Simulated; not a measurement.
# Nb2S2CP2Eu2Au2, r2SCAN: a self-consistent calculation at fixed positions

Program: an electronic-structure code (development build), plane waves with its own PAW datasets. The cell is a stack of two films. It was generated, and needn't be a real material.

## Input

Lengths are in Å, energies in eV and positions fractional. Keys for the starting density, mixing and convergence are left out.

```yaml
crystal:
  lattice:
    - [3.670755, 0.029307, -0.06839]
    - [-1.809996, 3.215138, -0.022191]
    - [-0.31883, -0.303536, 16.942087]
  atoms:
    - { symbol: Nb, position: [0.541667, 0.567553, 0.231312] }
    - { symbol: Nb, position: [0.902847, 0.236958, 0.128727] }
    - { symbol: S, position: [0.566711, 0.592654, 0.060753] }
    - { symbol: S, position: [0.907859, 0.24765, 0.297017] }
    - { symbol: C, position: [0.210954, 0.898603, 0.174102] }
    - { symbol: P, position: [0.146032, 0.5855, 0.772123] }
    - { symbol: P, position: [0.454116, 0.263994, 0.466315] }
    - { symbol: Eu, position: [0.813987, 0.929516, 0.621345] }
    - { symbol: Eu, position: [0.811115, 0.919342, 0.922544] }
    - { symbol: Au, position: [0.13906, 0.580467, 0.463768] }
    - { symbol: Au, position: [0.433518, 0.234712, 0.766849] }
kpoints:
  mp_grid: { grid: [6, 6, 1], shift: [0.5, 0.5, 0.0] }
magnetization:
  spin_polarized: false
scf:
  occupations: { method: fermi_dirac }
  lower_state_search: standard
hamiltonian:
  pseudopotentials: { kind: paw }
  xc: r2scan
basis:
  ecutwfc: 500
```

## Result

- Free energy: -56583.0526 eV per cell, -5143.9139 eV per atom (its zero depends on the PAW datasets)
- Energy extrapolated to zero smearing: -56582.8635 eV per cell
- Valence electrons: 124
- k-points at the start of the run: 18
- Spin: not polarised

Electrons near each atom are the smooth valence density's integral over a sphere (radii in Å: Nb 1.40, S 1.32, C 1.06, P 1.39, Eu 1.40, Au 1.40). The spheres may overlap, only waves up to 11 Å⁻¹ are summed, and the values aren't ionic charges.

| Atom | Electrons |
|---|---|
| Nb 1 | 11.73 |
| Nb 2 | 11.87 |
| S 3 | 5.74 |
| S 4 | 5.62 |
| C 5 | 3.87 |
| P 6 | 6.02 |
| P 7 | 5.91 |
| Eu 8 | 14.72 |
| Eu 9 | 14.79 |
| Au 10 | 18.63 |
| Au 11 | 18.75 |

Long-wave Fourier components of the smooth valence density, as its integral over the cell times exp(-iG·r), in electrons:

| h k l | d, Å | Re | Im |
|---|---|---|---|
| 0 0 1 | 16.925 | -1.85 | 4.30 |
| 0 0 2 | 8.463 | -7.04 | -6.44 |
| 0 0 3 | 5.642 | -21.1 | -5.00 |
| 0 0 4 | 4.231 | 9.88 | 16.8 |
| 0 0 5 | 3.385 | -1.18 | -2.09 |
| 0 1 0 | 3.228 | 0.12 | -2.13 |
| 1 0 0 | 3.210 | 2.98 | 8.44 |
| 0 1 -1 | 3.191 | 6.29 | -22.8 |
| 1 0 -1 | 3.183 | -4.01 | 19.3 |
| 1 -1 0 | 3.169 | 10.6 | 12.6 |
| 0 1 1 | 3.151 | 13.6 | 12.0 |
| 1 0 1 | 3.126 | -7.77 | 6.87 |
| 1 -1 -1 | 3.124 | 3.03 | -9.86 |
| 1 -1 1 | 3.107 | 22.5 | 10.3 |

This state isn't known to be the ground state.
